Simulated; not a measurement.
# GdB2Co2, PBE: a self-consistent calculation at fixed positions

Program: an electronic-structure code (development build), plane waves with its own PAW datasets. The cell is disordered. It was generated, and needn't be a real material.

## Input

Lengths are in Å, energies in eV and positions fractional. Keys for the starting density, mixing and convergence are left out.

```yaml
crystal:
  lattice:
    - [4.677327, -0.127061, 0.037097]
    - [-0.044836, 3.917796, 0.563781]
    - [0.21278, -0.003411, 3.788696]
  atoms:
    - { symbol: Gd, position: [0.209878, 0.105293, 0.140644] }
    - { symbol: B, position: [0.99772, 0.548759, 0.492335] }
    - { symbol: B, position: [0.87218, 0.910384, 0.711428] }
    - { symbol: Co, position: [0.729776, 0.479748, 0.085424] }
    - { symbol: Co, position: [0.410166, 0.670345, 0.672524] }
kpoints:
  mp_grid: { grid: [4, 5, 5], shift: [0.5, 0.0, 0.0] }
magnetization:
  spin_polarized: false
scf:
  occupations: { method: fermi_dirac }
  lower_state_search: "off"
hamiltonian:
  pseudopotentials: { kind: paw }
  xc: pbe
basis:
  ecutwfc: 420
```

## Result

- Free energy: -19887.0076 eV per cell, -3977.4015 eV per atom (its zero depends on the PAW datasets)
- Energy extrapolated to zero smearing: -19886.6147 eV per cell
- Valence electrons: 58
- k-points at the start of the run: 50
- Spin: not polarised

Electrons near each atom are the smooth valence density's integral over a sphere (radii in Å: Gd 1.40, B 1.15, Co 1.39). The spheres may overlap, only waves up to 11 Å⁻¹ are summed, and the values aren't ionic charges.

| Atom | Electrons |
|---|---|
| Gd 1 | 16.11 |
| B 2 | 2.77 |
| B 3 | 2.61 |
| Co 4 | 16.74 |
| Co 5 | 16.67 |

Long-wave Fourier components of the smooth valence density, as its integral over the cell times exp(-iG·r), in electrons:

| h k l | d, Å | Re | Im |
|---|---|---|---|
| 1 0 0 | 4.665 | -7.20 | -5.21 |
| 0 1 0 | 3.915 | -10.9 | 4.35 |
| 0 0 1 | 3.748 | 11.1 | -2.81 |
| 1 -1 0 | 3.070 | 7.74 | -6.63 |
| 1 0 1 | 3.027 | 7.22 | -2.67 |
| 1 1 0 | 2.932 | 8.93 | -25.9 |
| 0 1 1 | 2.925 | -17.6 | -15.1 |
| 1 0 -1 | 2.827 | -0.03 | 16.7 |
| 0 1 -1 | 2.532 | 12.2 | -6.15 |
| 1 1 1 | 2.500 | -11.5 | -2.21 |
| 1 -1 -1 | 2.456 | 25.2 | -12.9 |
| 2 0 0 | 2.332 | -12.2 | 3.91 |
| 1 -1 1 | 2.301 | -13.9 | -21.8 |
| 1 1 -1 | 2.156 | 3.06 | -19.8 |

This state isn't known to be the ground state.
